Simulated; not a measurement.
# Si2LuPt2, r2SCAN: a self-consistent calculation at fixed positions

Program: an electronic-structure code (development build), plane waves with its own PAW datasets. The cell is strained, with displaced atoms. It was generated, and needn't be a real material.

## Input

Lengths are in Å, energies in eV and positions fractional. Keys for the starting density, mixing and convergence are left out.

```yaml
crystal:
  lattice:
    - [0.072511, 3.966772, -0.028698]
    - [4.099317, 0.072511, 0.045918]
    - [2.030194, 2.054466, -4.893719]
  atoms:
    - { symbol: Si, position: [0.348654, 0.356361, 0.275916] }
    - { symbol: Si, position: [0.624532, 0.612465, 0.74829] }
    - { symbol: Lu, position: [0.011483, 0.992361, 0.004927] }
    - { symbol: Pt, position: [0.739156, 0.252076, 0.506534] }
    - { symbol: Pt, position: [0.27217, 0.756832, 0.48916] }
kpoints:
  mp_grid: { grid: [5, 5, 4], shift: [0.0, 0.5, 0.0] }
magnetization:
  spin_polarized: false
scf:
  occupations: { method: fermi_dirac }
  lower_state_search: "off"
hamiltonian:
  pseudopotentials: { kind: paw }
  xc: r2scan
basis:
  ecutwfc: 500
```

## Result

- Free energy: -41099.6044 eV per cell, -8219.9209 eV per atom (its zero depends on the PAW datasets)
- Energy extrapolated to zero smearing: -41099.5645 eV per cell
- Valence electrons: 69
- k-points at the start of the run: 51
- Spin: not polarised

Electrons near each atom are the smooth valence density's integral over a sphere (radii in Å: Si 1.40, Lu 1.40, Pt 1.40). The spheres may overlap, only waves up to 11 Å⁻¹ are summed, and the values aren't ionic charges.

| Atom | Electrons |
|---|---|
| Si 1 | 4.38 |
| Si 2 | 4.13 |
| Lu 3 | 22.83 |
| Pt 4 | 17.62 |
| Pt 5 | 17.60 |

Long-wave Fourier components of the smooth valence density, as its integral over the cell times exp(-iG·r), in electrons:

| h k l | d, Å | Re | Im |
|---|---|---|---|
| 0 0 1 | 4.901 | -8.65 | -1.04 |
| 0 1 0 | 3.811 | 17.2 | 0.67 |
| 0 1 1 | 3.749 | 17.9 | 0.26 |
| 1 0 1 | 3.695 | 17.8 | -2.03 |
| 1 0 0 | 3.656 | 14.1 | -1.47 |
| 1 1 1 | 2.902 | -2.36 | 0.38 |
| 1 -1 0 | 2.799 | -2.35 | -1.84 |
| 0 1 -1 | 2.583 | 15.2 | 1.47 |
| 1 0 2 | 2.540 | 16.3 | -2.12 |
| 0 1 2 | 2.526 | 14.5 | -0.26 |
| 1 0 -1 | 2.503 | 18.9 | -0.62 |
| 1 1 0 | 2.503 | 32.8 | -1.54 |
| 1 1 2 | 2.491 | 32.8 | -1.99 |
| 1 -1 1 | 2.458 | 32.3 | -2.15 |

This state isn't known to be the ground state.
